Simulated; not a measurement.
# Ge2Os2Nd, r2SCAN +U with spin-orbit coupling: a self-consistent calculation at fixed positions

Program: an electronic-structure code (development build), plane waves with its own PAW datasets. The cell is a known structure type with other elements put in, at an estimated volume. It was generated, and needn't be a real material.

## Input

Lengths are in Å, energies in eV and positions fractional. Keys for the starting density, mixing and convergence are left out.

```yaml
crystal:
  lattice:
    - [2.157627, 3.737117, 0.0]
    - [-2.157627, 3.737117, 0.0]
    - [0.0, 0.0, 6.906023]
  atoms:
    - { symbol: Ge, position: [0.3333, 0.3334, 0.26545] }
    - { symbol: Ge, position: [0.6667, 0.6666, 0.73455] }
    - { symbol: Os, position: [0.3333, 0.3334, 0.6423] }
    - { symbol: Os, position: [0.6667, 0.6666, 0.3577] }
    - { symbol: Nd, position: [0.0, 0.0, 0.0] }
kpoints:
  mp_grid: { grid: [5, 5, 3], shift: [0.0, 0.0, 0.0] }
magnetization:
  noncollinear: true
  spin_orbit: true
scf:
  occupations: { method: fermi_dirac }
hamiltonian:
  pseudopotentials: { kind: paw_fr }
  xc: r2scan
  hubbard:
    projectors: all-electron-ortho-atomic
    sites: [{ species: Os, l: d, u_eff: 7.79 }]
basis:
  ecutwfc: 500
```

## Result

- Free energy: -38659.4041 eV per cell, -7731.8808 eV per atom (its zero depends on the PAW datasets)
- Energy extrapolated to zero smearing: -38659.2217 eV per cell
- Valence electrons: 74
- k-points at the start of the run: 24
- Spin: spinor wavefunctions, with every site's spin moment under 0.01 μB

Electrons near each atom are the smooth valence density's integral over a sphere (radii in Å: Ge 1.40, Os 1.40, Nd 1.40). The spheres may overlap, only waves up to 11 Å⁻¹ are summed, and the values aren't ionic charges.

| Atom | Electrons |
|---|---|
| Ge 1 | 13.17 |
| Ge 2 | 13.17 |
| Os 3 | 14.77 |
| Os 4 | 14.77 |
| Nd 5 | 11.42 |

Eigenvalues of the Hubbard occupation matrices (spin and orbital together):

- Os 3 5d: 0.13 0.13 0.78 0.78 0.83 0.83 0.89 0.89 0.91 0.91
- Os 4 5d: 0.13 0.13 0.78 0.78 0.83 0.83 0.89 0.89 0.91 0.91

Long-wave Fourier components of the smooth valence density, as its integral over the cell times exp(-iG·r), in electrons:

| h k l | d, Å | Re | Im |
|---|---|---|---|
| 0 0 1 | 6.906 | -8.62 | 0.00 |
| 0 1 0 | 3.737 | -13.7 | 0.00 |
| 1 1 0 | 3.737 | -13.7 | 0.00 |
| 1 0 0 | 3.737 | -13.7 | 0.00 |
| 0 0 2 | 3.453 | -17.5 | 0.00 |
| 0 1 1 | 3.287 | 10.4 | 0.00 |
| 0 1 -1 | 3.287 | 18.4 | 0.00 |
| 1 0 1 | 3.287 | 10.4 | 0.00 |
| 1 0 -1 | 3.287 | 18.3 | 0.00 |
| 1 1 1 | 3.287 | 18.3 | 0.00 |
| 1 1 -1 | 3.287 | 10.4 | 0.00 |
| 0 1 2 | 2.536 | 5.58 | 0.00 |
| 0 1 -2 | 2.536 | 25.0 | 0.00 |
| 1 0 2 | 2.536 | 5.57 | 0.00 |

A later search on this cell and these settings reached a lower state, so the state above isn't the ground state. An open f shell has many self-consistent states, and a run often ends in a higher one.
